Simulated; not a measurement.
# TiPd3, HSE06: a self-consistent calculation at fixed positions

Program: an electronic-structure code (development build), plane waves with its own PAW datasets. The cell is strained, with displaced atoms. It was generated, and needn't be a real material.

## Input

Lengths are in Å, energies in eV and positions fractional. Keys for the starting density, mixing and convergence are left out.

```yaml
crystal:
  lattice:
    - [3.778504, -0.028436, -0.003838]
    - [-0.028436, 3.702819, 0.032662]
    - [-0.003838, 0.032662, 3.772578]
  atoms:
    - { symbol: Ti, position: [0.978606, 0.035266, 0.071812] }
    - { symbol: Pd, position: [0.030609, 0.545971, 0.518105] }
    - { symbol: Pd, position: [0.475858, 0.010133, 0.52024] }
    - { symbol: Pd, position: [0.407747, 0.487665, 0.963662] }
kpoints:
  mp_grid: { grid: [3, 4, 3], shift: [0, 0, 0] }
magnetization:
  spin_polarized: false
scf:
  occupations: { method: fermi_dirac }
hamiltonian:
  pseudopotentials: { kind: paw }
  xc: hse06
basis:
  ecutwfc: 420
```

## Result

The hybrid ran on the mesh above. Its free energy and density were then corrected to a 5×5×5 mesh, by adding the change that a PBE run showed between the two meshes.

- Free energy: -23425.0222 eV per cell, -5856.2556 eV per atom (its zero depends on the PAW datasets)
- Valence electrons: 66
- k-points at the start of the run: 19
- Spin: not polarised

Electrons near each atom are the smooth valence density's integral over a sphere (radii in Å: Ti 1.40, Pd 1.40). The spheres may overlap, only waves up to 11 Å⁻¹ are summed, and the values aren't ionic charges.

| Atom | Electrons |
|---|---|
| Ti 1 | 11.27 |
| Pd 2 | 18.09 |
| Pd 3 | 17.91 |
| Pd 4 | 18.08 |

Long-wave Fourier components of the smooth valence density, as its integral over the cell times exp(-iG·r), in electrons:

| h k l | d, Å | Re | Im |
|---|---|---|---|
| 1 0 0 | 3.778 | -3.07 | -11.0 |
| 0 0 1 | 3.772 | -6.14 | 2.58 |
| 0 1 0 | 3.702 | -4.71 | 0.08 |
| 1 0 -1 | 2.672 | -4.82 | 3.65 |
| 1 0 1 | 2.667 | -0.62 | -6.28 |
| 0 1 1 | 2.666 | -5.62 | -9.38 |
| 1 -1 0 | 2.665 | -5.44 | 4.02 |
| 1 1 0 | 2.624 | -4.96 | 9.65 |
| 0 1 -1 | 2.619 | -4.16 | 0.52 |
| 1 -1 -1 | 2.191 | 27.9 | 10.7 |
| 1 1 1 | 2.166 | 24.8 | -1.22 |
| 1 -1 1 | 2.162 | 27.8 | 5.60 |
| 1 1 -1 | 2.143 | 27.8 | 4.04 |
| 2 0 0 | 1.889 | 19.6 | 6.84 |

This state isn't known to be the ground state.
